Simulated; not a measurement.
# O5CuYBa2, PBE with spin-orbit coupling: a self-consistent calculation at fixed positions

Program: an electronic-structure code (development build), plane waves with its own PAW datasets. The cell is a known structure type with other elements put in, at an estimated volume. It was generated, and needn't be a real material.

## Input

Lengths are in Å, energies in eV and positions fractional. Keys for the starting density, mixing and convergence are left out.

```yaml
crystal:
  lattice:
    - [3.839326, 0.0, 0.0]
    - [0.0, 3.839326, 0.0]
    - [0.0, 0.0, 9.51355]
  atoms:
    - { symbol: O, position: [0.5, 0.5, 0.0] }
    - { symbol: Cu, position: [0.0, 0.0, 0.5] }
    - { symbol: O, position: [0.5, 0.0, 0.5] }
    - { symbol: O, position: [0.0, 0.5, 0.5] }
    - { symbol: "Y", position: [0.0, 0.0, 0.0] }
    - { symbol: O, position: [0.0, 0.0, 0.3] }
    - { symbol: O, position: [0.0, 0.0, 0.7] }
    - { symbol: Ba, position: [0.5, 0.5, 0.308] }
    - { symbol: Ba, position: [0.5, 0.5, 0.692] }
kpoints:
  mp_grid: { grid: [5, 5, 2], shift: [0.5, 0.5, 0.5] }
magnetization:
  noncollinear: true
  spin_orbit: true
scf:
  occupations: { method: gaussian, width: 0.0186 }
hamiltonian:
  pseudopotentials: { kind: paw_fr }
  xc: pbe
basis:
  ecutwfc: 420
```

## Result

- Free energy: -25224.4677 eV per cell, -2802.7186 eV per atom (its zero depends on the PAW datasets)
- Energy extrapolated to zero smearing: -25224.4670 eV per cell
- Valence electrons: 80
- k-points at the start of the run: 6
- Spin: spinor wavefunctions, with every site's spin moment under 0.01 μB

Electrons near each atom are the smooth valence density's integral over a sphere (radii in Å: O 0.95, Cu 1.40, Y 1.40, Ba 1.40). The spheres may overlap, only waves up to 11 Å⁻¹ are summed, and the values aren't ionic charges.

| Atom | Electrons |
|---|---|
| O 1 | 5.51 |
| Cu 2 | 19.89 |
| O 3 | 5.69 |
| O 4 | 5.69 |
| Y 5 | 8.58 |
| O 6 | 5.60 |
| O 7 | 5.60 |
| Ba 8 | 7.50 |
| Ba 9 | 7.50 |

Long-wave Fourier components of the smooth valence density, as its integral over the cell times exp(-iG·r), in electrons:

| h k l | d, Å | Re | Im |
|---|---|---|---|
| 0 0 1 | 9.514 | -24.4 | 0.00 |
| 0 0 2 | 4.757 | 22.3 | 0.00 |
| 0 1 0 | 3.839 | 17.2 | 0.00 |
| 1 0 0 | 3.839 | 17.2 | 0.00 |
| 0 1 1 | 3.560 | -14.0 | 0.00 |
| 0 1 -1 | 3.560 | -14.0 | 0.00 |
| 1 0 1 | 3.560 | -14.0 | 0.00 |
| 1 0 -1 | 3.560 | -14.0 | 0.00 |
| 0 0 3 | 3.171 | 0.72 | 0.00 |
| 0 1 2 | 2.988 | 12.8 | 0.00 |
| 0 1 -2 | 2.988 | 12.8 | 0.00 |
| 1 0 2 | 2.988 | 12.8 | 0.00 |
| 1 0 -2 | 2.988 | 12.8 | 0.00 |
| 1 1 0 | 2.715 | 28.2 | 0.00 |

This state isn't known to be the ground state.
